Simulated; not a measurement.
# Rh2Sn2, a composed functional: a self-consistent calculation at fixed positions

Program: an electronic-structure code (development build), plane waves with its own PAW datasets. The cell matches entry 9008915 of the Crystallography Open Database, at 0.988 times its volume per atom.

## Input

Lengths are in Å, energies in eV and positions fractional. Keys for the starting density, mixing and convergence are left out.

```yaml
crystal:
  lattice:
    - [4.32187275, 0.0, 0.0]
    - [-2.16093637, 3.74285134, 0.0]
    - [0.0, 0.0, 5.53179795]
  atoms:
    - { symbol: Rh, position: [0.0, 0.0, 0.0] }
    - { symbol: Rh, position: [0.0, 0.0, 0.5] }
    - { symbol: Sn, position: [0.33333, 0.66667, 0.25] }
    - { symbol: Sn, position: [0.66666, 0.33333, 0.75] }
kpoints:
  mp_grid: { grid: [5, 5, 3], shift: [0.0, 0.0, 0.5] }
magnetization:
  spin_polarized: false
scf:
  occupations: { method: fermi_dirac }
  lower_state_search: "off"
hamiltonian:
  pseudopotentials: { kind: paw }
  xc: { exchange: slater, correlation: none }
basis:
  ecutwfc: 420
```

## Result

- Free energy: -23825.3186 eV per cell, -5956.3297 eV per atom (its zero depends on the PAW datasets)
- Energy extrapolated to zero smearing: -23825.2746 eV per cell
- Valence electrons: 62
- k-points at the start of the run: 10
- Spin: not polarised

Electrons near each atom are the smooth valence density's integral over a sphere (radii in Å: Rh 1.40, Sn 1.40). The spheres may overlap, only waves up to 11 Å⁻¹ are summed, and the values aren't ionic charges.

| Atom | Electrons |
|---|---|
| Rh 1 | 16.12 |
| Rh 2 | 16.12 |
| Sn 3 | 12.17 |
| Sn 4 | 12.17 |

Long-wave Fourier components of the smooth valence density, as the integral over the cell of the density times exp(-iG·r), in electrons:

| h k l | d, Å | Re | Im |
|---|---|---|---|
| 0 1 0 | 3.743 | 15.4 | 0.00 |
| 1 -1 0 | 3.743 | 15.4 | 0.00 |
| 1 0 0 | 3.743 | 15.4 | 0.00 |
| 0 1 1 | 3.100 | 14.4 | 0.00 |
| 0 1 -1 | 3.100 | -14.4 | 0.00 |
| 1 -1 1 | 3.100 | 14.4 | 0.00 |
| 1 -1 -1 | 3.100 | -14.4 | 0.00 |
| 1 0 1 | 3.100 | -14.4 | 0.00 |
| 1 0 -1 | 3.100 | 14.4 | 0.00 |
| 0 0 2 | 2.766 | 4.62 | 0.00 |
| 0 1 2 | 2.224 | 21.4 | 0.00 |
| 0 1 -2 | 2.224 | 21.4 | 0.00 |
| 1 0 2 | 2.224 | 21.4 | 0.00 |
| 1 0 -2 | 2.224 | 21.4 | 0.00 |

This state isn't known to be the ground state.
